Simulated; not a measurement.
# F8Li4Cs4, PBE: a self-consistent calculation at fixed positions

Program: an electronic-structure code (development build), plane waves with its own PAW datasets. The cell is strained, with displaced atoms. It was generated, and needn't be a real material.

## Input

Lengths are in Å, energies in eV and positions fractional. Keys for the starting density, mixing and convergence are left out.

```yaml
crystal:
  lattice:
    - [6.039143, -0.000734, -0.024254]
    - [3.020282, -5.840423, -0.004973]
    - [0.149209, 0.010039, -8.220247]
  atoms:
    - { symbol: F, position: [0.67055, 0.676932, 0.749852] }
    - { symbol: F, position: [0.293678, 0.365355, 0.236503] }
    - { symbol: Li, position: [0.475802, 0.575471, 0.62538] }
    - { symbol: Li, position: [0.971048, 0.566475, 0.859411] }
    - { symbol: Li, position: [0.55761, 0.414288, 0.373363] }
    - { symbol: Li, position: [0.04078, 0.421188, 0.136749] }
    - { symbol: Cs, position: [0.645376, 0.202402, 0.919845] }
    - { symbol: Cs, position: [0.1481, 0.180341, 0.566012] }
    - { symbol: Cs, position: [0.33274, 0.827187, 0.073452] }
    - { symbol: Cs, position: [0.845064, 0.844933, 0.415847] }
    - { symbol: F, position: [0.16169, 0.700508, 0.761483] }
    - { symbol: F, position: [0.841488, 0.307751, 0.24934] }
    - { symbol: F, position: [0.616646, 0.274403, 0.571229] }
    - { symbol: F, position: [0.109321, 0.288409, 0.917807] }
    - { symbol: F, position: [0.402067, 0.713477, 0.426225] }
    - { symbol: F, position: [0.892279, 0.710006, 0.07795] }
kpoints:
  mp_grid: { grid: [4, 3, 3], shift: [0.0, 0.5, 0.5] }
magnetization:
  spin_polarized: false
scf:
  occupations: { method: fermi_dirac }
  lower_state_search: "off"
hamiltonian:
  pseudopotentials: { kind: paw }
  xc: pbe
basis:
  ecutwfc: 420
```

## Result

- Free energy: -29990.6667 eV per cell, -1874.4167 eV per atom (its zero depends on the PAW datasets)
- Energy extrapolated to zero smearing: -29990.6667 eV per cell
- Valence electrons: 104
- k-points at the start of the run: 19
- Spin: not polarised

Electrons near each atom are the smooth valence density's integral over a sphere (radii in Å: F 0.96, Li 1.40, Cs 1.40). The spheres may overlap, only waves up to 11 Å⁻¹ are summed, and the values aren't ionic charges.

| Atom | Electrons |
|---|---|
| F 1 | 6.69 |
| F 2 | 6.72 |
| Li 3 | 4.06 |
| Li 4 | 4.42 |
| Li 5 | 4.23 |
| Li 6 | 5.05 |
| Cs 7 | 6.70 |
| Cs 8 | 6.70 |
| Cs 9 | 6.70 |
| Cs 10 | 6.71 |
| F 11 | 6.69 |
| F 12 | 6.70 |
| F 13 | 6.73 |
| F 14 | 6.73 |
| F 15 | 6.73 |
| F 16 | 6.72 |

Long-wave Fourier components of the smooth valence density, as its integral over the cell times exp(-iG·r), in electrons:

| h k l | d, Å | Re | Im |
|---|---|---|---|
| 0 0 1 | 8.220 | 0.50 | -0.39 |
| 0 1 0 | 5.840 | -15.2 | -0.19 |
| 1 1 0 | 5.364 | 1.91 | -0.55 |
| 1 0 0 | 5.363 | 2.53 | -0.10 |
| 0 1 -1 | 4.766 | 3.35 | -0.33 |
| 0 1 1 | 4.755 | -7.44 | 1.43 |
| 1 0 1 | 4.535 | 12.4 | -3.97 |
| 1 1 1 | 4.531 | -13.6 | 1.13 |
| 1 1 -1 | 4.455 | -15.5 | 0.94 |
| 1 0 -1 | 4.449 | 13.9 | -0.50 |
| 0 0 2 | 4.110 | -0.38 | 0.94 |
| 0 1 -2 | 3.365 | 12.2 | -1.87 |
| 0 1 2 | 3.357 | 11.5 | -1.34 |
| 1 0 2 | 3.295 | -2.59 | 0.38 |

This state isn't known to be the ground state.
